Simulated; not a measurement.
# CoC3Ca2, r2SCAN +U: a self-consistent calculation at fixed positions

Program: an electronic-structure code (development build), plane waves with its own PAW datasets. The cell is a known structure type with other elements put in, then strained and with its atoms displaced. It was generated, and needn't be a real material.

## Input

Lengths are in Å, energies in eV and positions fractional. Keys for the starting density, mixing and convergence are left out.

```yaml
crystal:
  lattice:
    - [2.468417, 2.290408, 0.005762]
    - [2.487334, -2.31047, 0.017395]
    - [1.522651, 0.021024, -10.910901]
  atoms:
    - { symbol: Co, position: [0.730227, 0.658261, 0.484274] }
    - { symbol: C, position: [0.21435, 0.122157, 0.49876] }
    - { symbol: C, position: [0.844163, 0.842132, 0.32847] }
    - { symbol: Ca, position: [0.253852, 0.347215, 0.263467] }
    - { symbol: Ca, position: [0.21207, 0.150698, 0.724983] }
    - { symbol: C, position: [0.749922, 0.713252, 0.673537] }
kpoints:
  mp_grid: { grid: [5, 5, 2], shift: [0.0, 0.5, 0.0] }
magnetization:
  spin_polarized: false
scf:
  occupations: { method: gaussian, width: 0.0898 }
  lower_state_search: "off"
hamiltonian:
  pseudopotentials: { kind: paw }
  xc: r2scan
  hubbard:
    projectors: all-electron-ortho-atomic
    sites: [{ species: Co, l: d, u_eff: 3.5 }]
basis:
  ecutwfc: 500
```

## Result

- Free energy: -9517.9738 eV per cell, -1586.3290 eV per atom (its zero depends on the PAW datasets)
- Energy extrapolated to zero smearing: -9517.9617 eV per cell
- Valence electrons: 49
- k-points at the start of the run: 26
- Spin: not polarised

Electrons near each atom are the smooth valence density's integral over a sphere (radii in Å: Co 1.39, C 1.06, Ca 1.40). The spheres may overlap, only waves up to 11 Å⁻¹ are summed, and the values aren't ionic charges.

| Atom | Electrons |
|---|---|
| Co 1 | 16.87 |
| C 2 | 3.27 |
| C 3 | 3.70 |
| Ca 4 | 8.74 |
| Ca 5 | 8.71 |
| C 6 | 3.46 |

Eigenvalues of the Hubbard occupation matrices (for one spin):

- Co 1 3d: 0.48 0.59 0.85 0.90 0.98

Long-wave Fourier components of the smooth valence density, as its integral over the cell times exp(-iG·r), in electrons:

| h k l | d, Å | Re | Im |
|---|---|---|---|
| 0 0 1 | 10.918 | -26.3 | -1.70 |
| 0 0 2 | 5.459 | -1.20 | 1.98 |
| 0 0 3 | 3.639 | -5.26 | -3.63 |
| 0 1 0 | 3.372 | -4.41 | 4.21 |
| 1 0 0 | 3.343 | 1.77 | 3.51 |
| 0 1 1 | 3.305 | 5.31 | -4.35 |
| 1 0 1 | 3.285 | 0.76 | -10.8 |
| 0 1 -1 | 3.145 | 3.98 | -15.6 |
| 1 0 -1 | 3.115 | -0.47 | -11.3 |
| 0 1 2 | 2.989 | -7.95 | 13.7 |
| 1 0 2 | 2.979 | -5.80 | 18.5 |
| 0 1 -2 | 2.762 | -2.94 | 16.0 |
| 1 0 -2 | 2.738 | 0.01 | 17.1 |
| 0 0 4 | 2.729 | 20.8 | 6.03 |

This state isn't known to be the ground state.
